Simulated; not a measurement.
# MnCl2, r2SCAN: a self-consistent calculation at fixed positions

Program: an electronic-structure code (development build), plane waves with its own PAW datasets. The cell is a known structure type with other elements put in, at an estimated volume. It was generated, and needn't be a real material.

## Input

Lengths are in Å, energies in eV and positions fractional. Keys for the starting density, mixing and convergence are left out.

```yaml
crystal:
  lattice:
    - [1.82586182, 3.16248243, 0.0]
    - [-1.82586182, 3.16248243, 0.0]
    - [0.0, -2.10832162, 5.89101833]
  atoms:
    - { symbol: Mn, position: [0.0, 0.0, 0.0] }
    - { symbol: Cl, position: [0.58793, 0.58794, 0.7638] }
    - { symbol: Cl, position: [0.41207, 0.41206, 0.2362] }
kpoints:
  mp_grid: { grid: [6, 6, 3], shift: [0.5, 0.5, 0.5] }
magnetization:
  spin_polarized: false
scf:
  occupations: { method: fermi_dirac }
  lower_state_search: "off"
hamiltonian:
  pseudopotentials: { kind: paw }
  xc: r2scan
basis:
  ecutwfc: 500
```

## Result

- Free energy: -6072.2470 eV per cell, -2024.0823 eV per atom (its zero depends on the PAW datasets)
- Energy extrapolated to zero smearing: -6072.1412 eV per cell
- Valence electrons: 29
- k-points at the start of the run: 33
- Spin: not polarised

Electrons near each atom are the smooth valence density's integral over a sphere (radii in Å: Mn 1.40, Cl 1.28). The spheres may overlap, only waves up to 11 Å⁻¹ are summed, and the values aren't ionic charges.

| Atom | Electrons |
|---|---|
| Mn 1 | 14.04 |
| Cl 2 | 6.21 |
| Cl 3 | 6.21 |

Long-wave Fourier components of the smooth valence density, as its integral over the cell times exp(-iG·r), in electrons:

| h k l | d, Å | Re | Im |
|---|---|---|---|
| 0 0 1 | 5.891 | 14.3 | 0.00 |
| 0 1 0 | 3.113 | 4.34 | 0.00 |
| 1 0 0 | 3.113 | 4.34 | 0.00 |
| 1 1 -1 | 3.113 | 4.34 | 0.00 |
| 0 1 -1 | 2.978 | 13.4 | 0.00 |
| 1 1 0 | 2.978 | 13.4 | 0.00 |
| 1 0 -1 | 2.978 | 13.4 | 0.00 |
| 0 0 2 | 2.946 | 3.61 | 0.00 |
| 0 1 1 | 2.572 | 6.11 | 0.00 |
| 1 0 1 | 2.572 | 6.11 | 0.00 |
| 1 1 -2 | 2.572 | 6.11 | 0.00 |
| 1 1 1 | 2.357 | 12.9 | 0.00 |
| 0 1 -2 | 2.357 | 12.9 | 0.00 |
| 1 0 -2 | 2.357 | 12.9 | 0.00 |

This state isn't known to be the ground state.
